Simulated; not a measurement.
# Ba2CuWO6, PBE: a self-consistent calculation at fixed positions

Program: an electronic-structure code (development build), plane waves with its own PAW datasets. The cell is strained, with displaced atoms. It was generated, and needn't be a real material.

## Input

Lengths are in Å, energies in eV and positions fractional. Keys for the starting density, mixing and convergence are left out.

```yaml
crystal:
  lattice:
    - [0.012676, 5.539541, 0.048397]
    - [5.698592, 0.012676, -0.1653]
    - [2.983917, 2.738549, -4.309885]
  atoms:
    - { symbol: Ba, position: [0.737107, 0.252421, 0.518974] }
    - { symbol: Ba, position: [0.251581, 0.75053, 0.498319] }
    - { symbol: Cu, position: [0.975508, 0.96208, 0.060666] }
    - { symbol: W, position: [0.508527, 0.541026, 0.988186] }
    - { symbol: O, position: [0.238279, 0.334363, 0.962626] }
    - { symbol: O, position: [0.278122, 0.759459, 0.995313] }
    - { symbol: O, position: [0.775055, 0.708675, 0.014935] }
    - { symbol: O, position: [0.735792, 0.231725, 0.995513] }
    - { symbol: O, position: [0.306617, 0.300459, 0.406431] }
    - { symbol: O, position: [0.74648, 0.735287, 0.516664] }
kpoints:
  mp_grid: { grid: [4, 4, 4], shift: [0.0, 0.0, 0.5] }
magnetization:
  spin_polarized: false
scf:
  occupations: { method: fermi_dirac }
  lower_state_search: "off"
hamiltonian:
  pseudopotentials: { kind: paw }
  xc: pbe
basis:
  ecutwfc: 420
```

## Result

- Free energy: -32319.6045 eV per cell, -3231.9605 eV per atom (its zero depends on the PAW datasets)
- Energy extrapolated to zero smearing: -32319.5315 eV per cell
- Valence electrons: 89
- k-points at the start of the run: 32
- Spin: not polarised

Electrons near each atom are the smooth valence density's integral over a sphere (radii in Å: Ba 1.40, Cu 1.40, W 1.40, O 0.95). The spheres may overlap, only waves up to 11 Å⁻¹ are summed, and the values aren't ionic charges.

| Atom | Electrons |
|---|---|
| Ba 1 | 7.43 |
| Ba 2 | 7.45 |
| Cu 3 | 18.80 |
| W 4 | 13.78 |
| O 5 | 5.67 |
| O 6 | 5.83 |
| O 7 | 5.77 |
| O 8 | 5.63 |
| O 9 | 5.81 |
| O 10 | 5.72 |

Long-wave Fourier components of the smooth valence density, as its integral over the cell times exp(-iG·r), in electrons:

| h k l | d, Å | Re | Im |
|---|---|---|---|
| 0 1 1 | 4.862 | 4.27 | -0.74 |
| 1 0 0 | 4.677 | 3.60 | 3.47 |
| 0 1 0 | 4.603 | 0.98 | 7.20 |
| 1 0 1 | 4.602 | 5.78 | -3.93 |
| 0 0 1 | 4.245 | 24.8 | -6.08 |
| 1 1 1 | 3.980 | 24.6 | -0.83 |
| 1 -1 0 | 3.959 | 23.5 | 1.08 |
| 1 -1 -1 | 2.976 | 18.9 | 9.43 |
| 1 1 2 | 2.946 | 18.2 | -7.92 |
| 1 1 0 | 2.863 | 18.2 | 7.09 |
| 0 2 1 | 2.845 | 19.6 | -1.17 |
| 1 -1 1 | 2.821 | 15.1 | -4.55 |
| 2 0 1 | 2.769 | 18.7 | -1.33 |
| 0 1 2 | 2.596 | 8.75 | -4.48 |

This state isn't known to be the ground state.
